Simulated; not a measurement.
# Bi2Rh2, PBE: a self-consistent calculation at fixed positions

Program: an electronic-structure code (development build), plane waves with its own PAW datasets. The cell is a known structure type with other elements put in, then strained and with its atoms displaced. It was generated, and needn't be a real material.

## Input

Lengths are in Å, energies in eV and positions fractional. Keys for the starting density, mixing and convergence are left out.

```yaml
crystal:
  lattice:
    - [4.017846, 0.004513, -0.003019]
    - [-2.005015, 3.468642, -0.000564]
    - [-0.004209, -0.003338, 5.600449]
  atoms:
    - { symbol: Bi, position: [0.321309, 0.666835, 0.234072] }
    - { symbol: Bi, position: [0.655182, 0.298695, 0.798594] }
    - { symbol: Rh, position: [0.054375, 0.954652, 0.994506] }
    - { symbol: Rh, position: [0.05666, 0.982146, 0.470399] }
kpoints:
  mp_grid: { grid: [5, 5, 3], shift: [0.0, 0.5, 0.0] }
magnetization:
  spin_polarized: false
scf:
  occupations: { method: fermi_dirac }
  lower_state_search: "off"
hamiltonian:
  pseudopotentials: { kind: paw }
  xc: pbe
basis:
  ecutwfc: 420
```

## Result

- Free energy: -37597.0334 eV per cell, -9399.2583 eV per atom (its zero depends on the PAW datasets)
- Energy extrapolated to zero smearing: -37596.9882 eV per cell
- Valence electrons: 64
- k-points at the start of the run: 38
- Spin: not polarised

Electrons near each atom are the smooth valence density's integral over a sphere (radii in Å: Bi 1.40, Rh 1.40). The spheres may overlap, only waves up to 11 Å⁻¹ are summed, and the values aren't ionic charges.

| Atom | Electrons |
|---|---|
| Bi 1 | 13.25 |
| Bi 2 | 13.14 |
| Rh 3 | 16.93 |
| Rh 4 | 16.45 |

Long-wave Fourier components of the smooth valence density, as its integral over the cell times exp(-iG·r), in electrons:

| h k l | d, Å | Re | Im |
|---|---|---|---|
| 0 0 1 | 5.600 | 5.08 | -2.73 |
| 1 0 0 | 3.481 | 13.5 | -8.94 |
| 1 -1 0 | 3.474 | 9.64 | -12.1 |
| 0 1 0 | 3.471 | 16.1 | 3.95 |
| 1 0 -1 | 2.959 | 12.2 | 3.60 |
| 1 0 1 | 2.954 | -15.0 | -1.01 |
| 1 -1 -1 | 2.953 | -14.0 | -1.01 |
| 0 1 -1 | 2.952 | -15.0 | 0.28 |
| 1 -1 1 | 2.951 | 8.85 | -4.45 |
| 0 1 1 | 2.949 | 12.6 | 0.29 |
| 0 0 2 | 2.800 | 6.46 | 7.18 |
| 1 0 -2 | 2.184 | 20.5 | -5.92 |
| 1 -1 -2 | 2.181 | 13.1 | -10.2 |
| 0 1 -2 | 2.181 | 14.8 | -0.30 |

This state isn't known to be the ground state.
